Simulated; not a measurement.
# Cr6Sb2N2, a composed functional: a self-consistent calculation at fixed positions

Program: an electronic-structure code (development build), plane waves with its own PAW datasets. The cell is disordered. It was generated, and needn't be a real material.

## Input

Lengths are in Å, energies in eV and positions fractional. Keys for the starting density, mixing and convergence are left out.

```yaml
crystal:
  lattice:
    - [5.021227, -0.184054, 0.678902]
    - [-0.876847, 5.462573, 0.740964]
    - [-0.371456, -0.192129, 4.923468]
  atoms:
    - { symbol: Cr, position: [0.994988, 0.138129, 0.254715] }
    - { symbol: Cr, position: [0.356414, 0.560329, 0.754954] }
    - { symbol: Cr, position: [0.862427, 0.356678, 0.816997] }
    - { symbol: Cr, position: [0.384347, 0.113813, 0.901621] }
    - { symbol: Sb, position: [0.757348, 0.912777, 0.703656] }
    - { symbol: Sb, position: [0.032763, 0.732467, 0.064656] }
    - { symbol: Cr, position: [0.497408, 0.252052, 0.391676] }
    - { symbol: Cr, position: [0.485696, 0.811877, 0.289446] }
    - { symbol: "N", position: [0.627529, 0.543433, 0.068771] }
    - { symbol: "N", position: [0.790405, 0.569989, 0.429289] }
kpoints:
  mp_grid: { grid: [4, 4, 4], shift: [0.5, 0.5, 0.0] }
magnetization:
  spin_polarized: false
scf:
  occupations: { method: fermi_dirac }
  lower_state_search: "off"
hamiltonian:
  pseudopotentials: { kind: paw }
  xc: { exchange: r2scan, correlation: pbesol }
basis:
  ecutwfc: 500
```

## Result

- Free energy: -34093.8677 eV per cell, -3409.3868 eV per atom (its zero depends on the PAW datasets)
- Energy extrapolated to zero smearing: -34093.6612 eV per cell
- Valence electrons: 124
- k-points at the start of the run: 32
- Spin: not polarised

Electrons near each atom are the smooth valence density's integral over a sphere (radii in Å: Cr 1.40, Sb 1.40, N 1.02). The spheres may overlap, only waves up to 11 Å⁻¹ are summed, and the values aren't ionic charges.

| Atom | Electrons |
|---|---|
| Cr 1 | 13.42 |
| Cr 2 | 13.58 |
| Cr 3 | 13.63 |
| Cr 4 | 13.64 |
| Sb 5 | 13.60 |
| Sb 6 | 13.72 |
| Cr 7 | 13.52 |
| Cr 8 | 13.61 |
| N 9 | 4.92 |
| N 10 | 4.79 |

Long-wave Fourier components of the smooth valence density, as its integral over the cell times exp(-iG·r), in electrons:

| h k l | d, Å | Re | Im |
|---|---|---|---|
| 0 1 0 | 5.459 | 3.73 | -1.45 |
| 1 0 0 | 4.977 | -10.0 | 7.66 |
| 0 0 1 | 4.897 | 9.91 | 1.84 |
| 1 -1 0 | 4.062 | -0.34 | 0.18 |
| 0 1 1 | 3.881 | 1.15 | -5.67 |
| 1 0 1 | 3.640 | 8.78 | -9.42 |
| 0 1 -1 | 3.448 | -3.70 | 13.9 |
| 1 1 0 | 3.385 | -0.05 | 0.22 |
| 1 0 -1 | 3.358 | 15.1 | -6.36 |
| 1 -1 -1 | 3.162 | 1.11 | -6.79 |
| 1 -1 1 | 3.093 | -13.2 | -14.9 |
| 1 1 1 | 2.969 | -13.0 | -6.46 |
| 0 2 0 | 2.729 | -10.4 | -7.04 |
| 1 1 -1 | 2.631 | 10.4 | 0.10 |

This state isn't known to be the ground state.
